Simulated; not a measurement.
# Au2La, a composed functional: a self-consistent calculation at fixed positions

Program: an electronic-structure code (development build), plane waves with its own PAW datasets. The cell is a crystal's, with a point defect. It was generated, and needn't be a real material.

## Input

Lengths are in Å, energies in eV and positions fractional. Keys for the starting density, mixing and convergence are left out.

```yaml
crystal:
  lattice:
    - [-0.019237, 3.61126, 3.576411]
    - [3.555095, -0.010673, 3.567847]
    - [3.580346, 3.627946, -0.035923]
  atoms:
    - { symbol: Au, position: [0.279819, 0.240704, 0.245803] }
    - { symbol: Au, position: [0.735493, 0.744223, 0.771125] }
    - { symbol: La, position: [0.507613, 0.497592, 0.504294] }
kpoints:
  mp_grid: { grid: [4, 4, 4], shift: [0.0, 0.0, 0.0] }
magnetization:
  spin_polarized: false
scf:
  occupations: { method: gaussian, width: 0.0154 }
  lower_state_search: "off"
hamiltonian:
  pseudopotentials: { kind: paw }
  xc: { exchange: r2scan, correlation: pbe }
basis:
  ecutwfc: 500
```

## Result

- Free energy: -32588.4889 eV per cell, -10862.8296 eV per atom (its zero depends on the PAW datasets)
- Energy extrapolated to zero smearing: -32588.4885 eV per cell
- Valence electrons: 49
- k-points at the start of the run: 36
- Spin: not polarised

Electrons near each atom are the smooth valence density's integral over a sphere (radii in Å: Au 1.40, La 1.40). The spheres may overlap, only waves up to 11 Å⁻¹ are summed, and the values aren't ionic charges.

| Atom | Electrons |
|---|---|
| Au 1 | 17.82 |
| Au 2 | 17.82 |
| La 3 | 8.13 |

Long-wave Fourier components of the smooth valence density, as its integral over the cell times exp(-iG·r), in electrons:

| h k l | d, Å | Re | Im |
|---|---|---|---|
| 0 0 1 | 4.184 | -3.73 | 0.04 |
| 1 0 0 | 4.158 | -10.1 | 0.48 |
| 0 1 0 | 4.144 | -5.67 | -0.08 |
| 1 1 1 | 4.128 | -4.54 | 0.28 |
| 1 0 1 | 3.625 | -21.7 | 2.35 |
| 1 1 0 | 3.590 | -21.6 | -0.16 |
| 0 1 1 | 3.577 | -21.7 | 0.09 |
| 0 1 -1 | 2.560 | 22.8 | 2.13 |
| 1 0 -1 | 2.550 | 22.4 | 0.04 |
| 1 1 2 | 2.548 | 22.7 | -2.38 |
| 1 -1 0 | 2.544 | 22.5 | -2.06 |
| 2 1 1 | 2.541 | 22.3 | -2.29 |
| 1 2 1 | 2.518 | 22.4 | -0.25 |
| 1 0 2 | 2.189 | -2.17 | 0.23 |

This state isn't known to be the ground state.
